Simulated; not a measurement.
# PdS, r2SCAN +U: a self-consistent calculation at fixed positions

Program: an electronic-structure code (development build), plane waves with its own PAW datasets. The cell is a known structure type with other elements put in, at an estimated volume. It was generated, and needn't be a real material.

## Input

Lengths are in Å, energies in eV and positions fractional. Keys for the starting density, mixing and convergence are left out.

```yaml
crystal:
  lattice:
    - [0.0, 2.656862, 2.656862]
    - [2.656862, 0.0, 2.656862]
    - [2.656862, 2.656862, 0.0]
  atoms:
    - { symbol: Pd, position: [0.0, 0.0, 0.0], spin: 2.0 }
    - { symbol: S, position: [0.5, 0.5, 0.5] }
kpoints:
  mp_grid: { grid: [6, 6, 6], shift: [0.0, 0.0, 0.0] }
magnetization:
  spin_polarized: true
scf:
  occupations: { method: fermi_dirac }
hamiltonian:
  pseudopotentials: { kind: paw }
  xc: r2scan
  hubbard:
    projectors: all-electron-ortho-atomic
    sites: [{ species: Pd, l: d, u_eff: 2.98 }]
basis:
  ecutwfc: 500
```

## Result

- Free energy: -7890.6858 eV per cell, -3945.3429 eV per atom (its zero depends on the PAW datasets)
- Energy extrapolated to zero smearing: -7890.6653 eV per cell
- Valence electrons: 24
- k-points at the start of the run: 16
- Spin: collinear, with every site's spin moment under 0.01 μB

Electrons near each atom are the smooth valence density's integral over a sphere (radii in Å: Pd 1.40, S 1.32). The spheres may overlap, only waves up to 11 Å⁻¹ are summed, and the values aren't ionic charges.

| Atom | Electrons |
|---|---|
| Pd 1 | 17.07 |
| S 2 | 5.14 |

Eigenvalues of the Hubbard occupation matrices (spin up; spin down):

- Pd 1 4d: 0.80 0.80 0.99 0.99 0.99; 0.80 0.80 0.99 0.99 0.99

Long-wave Fourier components of the smooth valence density, as the integral over the cell of the density times exp(-iG·r), in electrons:

| h k l | d, Å | Re | Im |
|---|---|---|---|
| 0 0 1 | 3.068 | 9.21 | 0.00 |
| 0 1 0 | 3.068 | 9.21 | 0.00 |
| 1 0 0 | 3.068 | 9.21 | 0.00 |
| 1 1 1 | 3.068 | 9.21 | 0.00 |
| 0 1 1 | 2.657 | 12.5 | 0.00 |
| 1 0 1 | 2.657 | 12.5 | 0.00 |
| 1 1 0 | 2.657 | 12.5 | 0.00 |
| 1 -1 0 | 1.879 | 7.30 | 0.00 |
| 0 1 -1 | 1.879 | 7.30 | 0.00 |
| 1 0 -1 | 1.879 | 7.30 | 0.00 |
| 1 1 2 | 1.879 | 7.30 | 0.00 |
| 1 2 1 | 1.879 | 7.30 | 0.00 |
| 2 1 1 | 1.879 | 7.30 | 0.00 |
| 0 2 1 | 1.602 | 4.86 | 0.00 |

This state isn't known to be the ground state.
